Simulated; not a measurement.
# LiCoO2, PBE +U: a self-consistent calculation at fixed positions

Program: an electronic-structure code (development build), plane waves with its own PAW datasets. The cell is strained, with displaced atoms. It was generated, and needn't be a real material.

## Input

Lengths are in Å, energies in eV and positions fractional. Keys for the starting density, mixing and convergence are left out.

```yaml
crystal:
  lattice:
    - [1.418959, 2.509676, 0.006331]
    - [-1.378504, 2.486319, 0.014941]
    - [-0.027808, -1.6449, 4.746089]
  atoms:
    - { symbol: Li, position: [0.537677, 0.525949, 0.511064] }
    - { symbol: Co, position: [0.004021, 0.014601, 0.989343] }
    - { symbol: O, position: [0.299193, 0.301368, 0.780088] }
    - { symbol: O, position: [0.692044, 0.786132, 0.21472] }
kpoints:
  mp_grid: { grid: [7, 7, 4], shift: [0.0, 0.0, 0.5] }
magnetization:
  spin_polarized: true
scf:
  occupations: { method: fermi_dirac }
hamiltonian:
  pseudopotentials: { kind: paw }
  xc: pbe
  hubbard:
    projectors: all-electron-ortho-atomic
    sites: [{ species: Co, l: d, u_eff: 1.7 }]
    double_counting: amf
basis:
  ecutwfc: 420
```

## Result

- Free energy: -6467.2140 eV per cell, -1616.8035 eV per atom (its zero depends on the PAW datasets)
- Energy extrapolated to zero smearing: -6467.2139 eV per cell
- Valence electrons: 32
- k-points at the start of the run: 98
- Spin: collinear, with every site's spin moment under 0.01 μB

Electrons near each atom are the smooth valence density's integral over a sphere (radii in Å: Li 1.40, Co 1.39, O 0.95). The spheres may overlap, only waves up to 11 Å⁻¹ are summed, and the values aren't ionic charges.

| Atom | Electrons |
|---|---|
| Li 1 | 3.34 |
| Co 2 | 17.81 |
| O 3 | 5.77 |
| O 4 | 5.71 |

Eigenvalues of the Hubbard occupation matrices (spin up; spin down):

- Co 2 3d: 0.36 0.36 0.98 0.99 0.99; 0.36 0.36 0.98 0.99 0.99

Long-wave Fourier components of the smooth valence density, as its integral over the cell times exp(-iG·r), in electrons:

| h k l | d, Å | Re | Im |
|---|---|---|---|
| 0 0 1 | 4.753 | 14.5 | 1.17 |
| 1 1 -1 | 2.457 | 10.7 | -1.85 |
| 1 0 0 | 2.422 | 6.93 | 0.04 |
| 0 1 0 | 2.393 | 8.93 | -0.66 |
| 0 0 2 | 2.377 | 5.63 | 1.01 |
| 1 1 0 | 2.364 | 5.66 | -0.22 |
| 1 0 -1 | 2.325 | 5.12 | -1.35 |
| 0 1 -1 | 2.288 | 5.36 | 0.21 |
| 1 1 -2 | 2.037 | 16.8 | -4.50 |
| 1 0 1 | 2.022 | 16.3 | 0.18 |
| 0 1 1 | 2.013 | 16.7 | -2.08 |
| 1 1 1 | 1.887 | 4.81 | 0.90 |
| 1 0 -2 | 1.863 | 7.10 | -1.28 |
| 0 1 -2 | 1.838 | 5.45 | -1.38 |

This state isn't known to be the ground state.
